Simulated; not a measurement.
# Co8Dy4, r2SCAN: a self-consistent calculation at fixed positions

Program: an electronic-structure code (development build), plane waves with its own PAW datasets. The cell matches entry 1524188 of the Crystallography Open Database, at 1.015 times its volume per atom.

## Input

Lengths are in Å, energies in eV and positions fractional. Keys for the starting density, mixing and convergence are left out.

```yaml
crystal:
  lattice:
    - [3.61591309, 3.61591309, 7.23182618]
    - [7.23182618, 3.61591309, 3.61591309]
    - [3.61591309, 7.23182618, 3.61591309]
  atoms:
    - { symbol: Co, position: [0.3125, 0.3125, 0.3125], spin: 3.0 }
    - { symbol: Co, position: [0.8125, 0.8125, 0.8125], spin: 3.0 }
    - { symbol: Co, position: [0.0625, 0.5625, 0.0625], spin: 3.0 }
    - { symbol: Co, position: [0.5625, 0.0625, 0.5625], spin: 3.0 }
    - { symbol: Co, position: [0.0625, 0.5625, 0.5625], spin: 3.0 }
    - { symbol: Co, position: [0.5625, 0.0625, 0.0625], spin: 3.0 }
    - { symbol: Co, position: [0.0625, 0.0625, 0.5625], spin: 3.0 }
    - { symbol: Co, position: [0.5625, 0.5625, 0.0625], spin: 3.0 }
    - { symbol: Dy, position: [0.0, 0.0, 0.0], spin: 5.0 }
    - { symbol: Dy, position: [0.5, 0.5, 0.5], spin: 5.0 }
    - { symbol: Dy, position: [0.125, 0.125, 0.125], spin: 5.0 }
    - { symbol: Dy, position: [0.625, 0.625, 0.625], spin: 5.0 }
kpoints:
  mp_grid: { grid: [4, 4, 4], shift: [0.5, 0.5, 0.5] }
magnetization:
  spin_polarized: true
scf:
  occupations: { method: fermi_dirac }
hamiltonian:
  pseudopotentials: { kind: paw }
  xc: r2scan
basis:
  ecutwfc: 500
```

## Result

- Free energy: -83526.4878 eV per cell, -6960.5407 eV per atom (its zero depends on the PAW datasets)
- Energy extrapolated to zero smearing: -83526.2431 eV per cell
- Valence electrons: 216
- k-points at the start of the run: 32 (the crystal's symmetry wasn't imposed)
- Spin: collinear

Electrons near each atom are the smooth valence density's integral over a sphere (radii in Å: Co 1.39, Dy 1.40). The spheres may overlap, only waves up to 11 Å⁻¹ are summed, and the values aren't ionic charges. The spin moments are the program's own, from other spheres that don't overlap.

| Atom | Electrons | Spin moment, μB |
|---|---|---|
| Co 1 | 16.75 | -1.57 |
| Co 2 | 16.75 | -1.57 |
| Co 3 | 16.75 | -1.57 |
| Co 4 | 16.75 | -1.57 |
| Co 5 | 16.75 | -1.61 |
| Co 6 | 16.75 | -1.61 |
| Co 7 | 16.75 | -1.57 |
| Co 8 | 16.75 | -1.57 |
| Dy 9 | 17.99 | 5.24 |
| Dy 10 | 17.99 | 5.24 |
| Dy 11 | 17.99 | 5.24 |
| Dy 12 | 17.99 | 5.24 |

Long-wave Fourier components of the smooth valence density, as its integral over the cell times exp(-iG·r), in electrons:

| h k l | d, Å | Re | Im |
|---|---|---|---|
| 2 2 2 | 4.175 | -10.3 | -10.3 |
| 1 0 1 | 4.175 | -10.3 | 10.3 |
| 1 1 0 | 4.175 | -10.3 | 10.3 |
| 0 1 1 | 4.175 | -10.3 | 10.3 |
| 0 1 -1 | 2.557 | 44.0 | 0.00 |
| 1 0 -1 | 2.557 | 44.0 | 0.00 |
| 1 -1 0 | 2.557 | 44.0 | 0.00 |
| 2 3 3 | 2.557 | 44.0 | 0.00 |
| 3 2 3 | 2.557 | 44.0 | 0.00 |
| 3 3 2 | 2.557 | 44.0 | 0.00 |
| 4 3 3 | 2.180 | 47.9 | -47.9 |
| 3 1 2 | 2.180 | 47.8 | 47.8 |
| 3 3 4 | 2.180 | 47.8 | -47.8 |
| 3 4 3 | 2.180 | 47.8 | -47.8 |

This state isn't known to be the ground state. An open f shell has many self-consistent states, and a run often ends in a higher one.
